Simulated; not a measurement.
# Hf2V4, a composed functional: a self-consistent calculation at fixed positions

Program: an electronic-structure code (development build), plane waves with its own PAW datasets. The cell is disordered. It was generated, and needn't be a real material.

## Input

Lengths are in Å, energies in eV and positions fractional. Keys for the starting density, mixing and convergence are left out.

```yaml
crystal:
  lattice:
    - [5.431179, -0.011755, -0.231104]
    - [0.021219, 4.65924, 0.775467]
    - [-0.510186, 0.399473, 4.258527]
  atoms:
    - { symbol: Hf, position: [0.81879, 0.337423, 0.882865] }
    - { symbol: Hf, position: [0.476367, 0.352148, 0.297423] }
    - { symbol: V, position: [0.696692, 0.826754, 0.407889] }
    - { symbol: V, position: [0.085705, 0.101269, 0.536668] }
    - { symbol: V, position: [0.048219, 0.774122, 0.095814] }
    - { symbol: V, position: [0.238497, 0.566377, 0.691269] }
kpoints:
  mp_grid: { grid: [4, 4, 5], shift: [0.5, 0.0, 0.5] }
magnetization:
  spin_polarized: false
scf:
  occupations: { method: methfessel_paxton, width: 0.196 }
  lower_state_search: "off"
hamiltonian:
  pseudopotentials: { kind: paw }
  xc: { exchange: { slater: 0.29, rpw86: 0.71 }, correlation: pbe }
basis:
  ecutwfc: 420
```

## Result

- Free energy: -42972.9588 eV per cell, -7162.1598 eV per atom (its zero depends on the PAW datasets)
- Energy extrapolated to zero smearing: -42972.9588 eV per cell
- Valence electrons: 104
- k-points at the start of the run: 40
- Spin: not polarised

Electrons near each atom are the smooth valence density's integral over a sphere (radii in Å: Hf 1.40, V 1.40). The spheres may overlap, only waves up to 11 Å⁻¹ are summed, and the values aren't ionic charges.

| Atom | Electrons |
|---|---|
| Hf 1 | 24.31 |
| Hf 2 | 24.35 |
| V 3 | 12.28 |
| V 4 | 12.45 |
| V 5 | 12.38 |
| V 6 | 12.48 |

Long-wave Fourier components of the smooth valence density, as its integral over the cell times exp(-iG·r), in electrons:

| h k l | d, Å | Re | Im |
|---|---|---|---|
| 1 0 0 | 5.362 | 4.52 | 7.52 |
| 0 1 0 | 4.566 | -18.7 | -17.7 |
| 0 0 1 | 4.110 | -4.35 | -5.31 |
| 1 0 -1 | 3.557 | 14.8 | -10.6 |
| 1 1 0 | 3.543 | 21.4 | 10.9 |
| 0 1 1 | 3.538 | -6.93 | -8.04 |
| 1 -1 0 | 3.413 | 4.35 | -8.85 |
| 1 -1 -1 | 3.119 | -10.5 | 14.7 |
| 1 0 1 | 3.030 | 10.7 | 31.7 |
| 1 1 1 | 2.811 | 32.6 | -1.16 |
| 0 1 -1 | 2.728 | -11.9 | 1.64 |
| 2 0 0 | 2.681 | 1.34 | 0.01 |
| 1 1 -1 | 2.572 | -12.0 | -8.75 |
| 2 0 -1 | 2.437 | 2.96 | 39.6 |

This state isn't known to be the ground state.
